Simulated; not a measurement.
# Tl4Se4, PBE: a self-consistent calculation at fixed positions

Program: an electronic-structure code (development build), plane waves with its own PAW datasets. The cell is a slab in vacuum. It was generated, and needn't be a real material.

## Input

Lengths are in Å, energies in eV and positions fractional. Keys for the starting density, mixing and convergence are left out.

```yaml
crystal:
  lattice:
    - [6.629756, 0.0, 0.0]
    - [2.815898, -5.902514, 0.0]
    - [0.0, 0.0, 14.679333]
  atoms:
    - { symbol: Tl, position: [0.59729, 0.428846, 0.121314] }
    - { symbol: Tl, position: [0.134626, 0.856519, 0.126414] }
    - { symbol: Tl, position: [0.863459, 0.65994, 0.298545] }
    - { symbol: Tl, position: [0.388073, 0.151564, 0.322692] }
    - { symbol: Se, position: [0.25404, 0.593013, 0.318609] }
    - { symbol: Se, position: [0.116903, 0.430856, 0.067417] }
    - { symbol: Se, position: [0.899884, 0.241445, 0.309733] }
    - { symbol: Se, position: [0.583133, 0.8766, 0.178407] }
kpoints:
  mp_grid: { grid: [3, 3, 1], shift: [0.0, 0.0, 0.0] }
magnetization:
  spin_polarized: false
scf:
  occupations: { method: fermi_dirac }
  lower_state_search: "off"
hamiltonian:
  pseudopotentials: { kind: paw }
  xc: pbe
basis:
  ecutwfc: 420
```

## Result

- Free energy: -67651.8644 eV per cell, -8456.4830 eV per atom (its zero depends on the PAW datasets)
- Energy extrapolated to zero smearing: -67651.7349 eV per cell
- Valence electrons: 116
- k-points at the start of the run: 5
- Spin: not polarised

Electrons near each atom are the smooth valence density's integral over a sphere (radii in Å: Tl 1.40, Se 1.40). The spheres may overlap, only waves up to 11 Å⁻¹ are summed, and the values aren't ionic charges.

| Atom | Electrons |
|---|---|
| Tl 1 | 11.16 |
| Tl 2 | 11.17 |
| Tl 3 | 11.41 |
| Tl 4 | 11.25 |
| Se 5 | 15.01 |
| Se 6 | 14.73 |
| Se 7 | 14.86 |
| Se 8 | 14.97 |

Long-wave Fourier components of the smooth valence density, as its integral over the cell times exp(-iG·r), in electrons:

| h k l | d, Å | Re | Im |
|---|---|---|---|
| 0 0 1 | 14.679 | 17.4 | -90.4 |
| 0 0 2 | 7.340 | -36.0 | -8.59 |
| 1 0 0 | 5.984 | 6.80 | -9.20 |
| 0 1 0 | 5.902 | -16.6 | 1.49 |
| 1 1 0 | 5.569 | -9.91 | 4.24 |
| 1 0 1 | 5.541 | -2.26 | -5.34 |
| 1 0 -1 | 5.541 | 3.05 | -1.24 |
| 0 1 1 | 5.476 | -2.20 | 12.3 |
| 0 1 -1 | 5.476 | -9.76 | -3.61 |
| 1 1 1 | 5.207 | -1.23 | 5.55 |
| 1 1 -1 | 5.207 | -4.72 | -7.24 |
| 0 0 3 | 4.893 | 19.9 | -6.68 |
| 1 0 2 | 4.638 | 7.39 | -0.93 |
| 1 0 -2 | 4.638 | 2.63 | -17.0 |

This state isn't known to be the ground state.
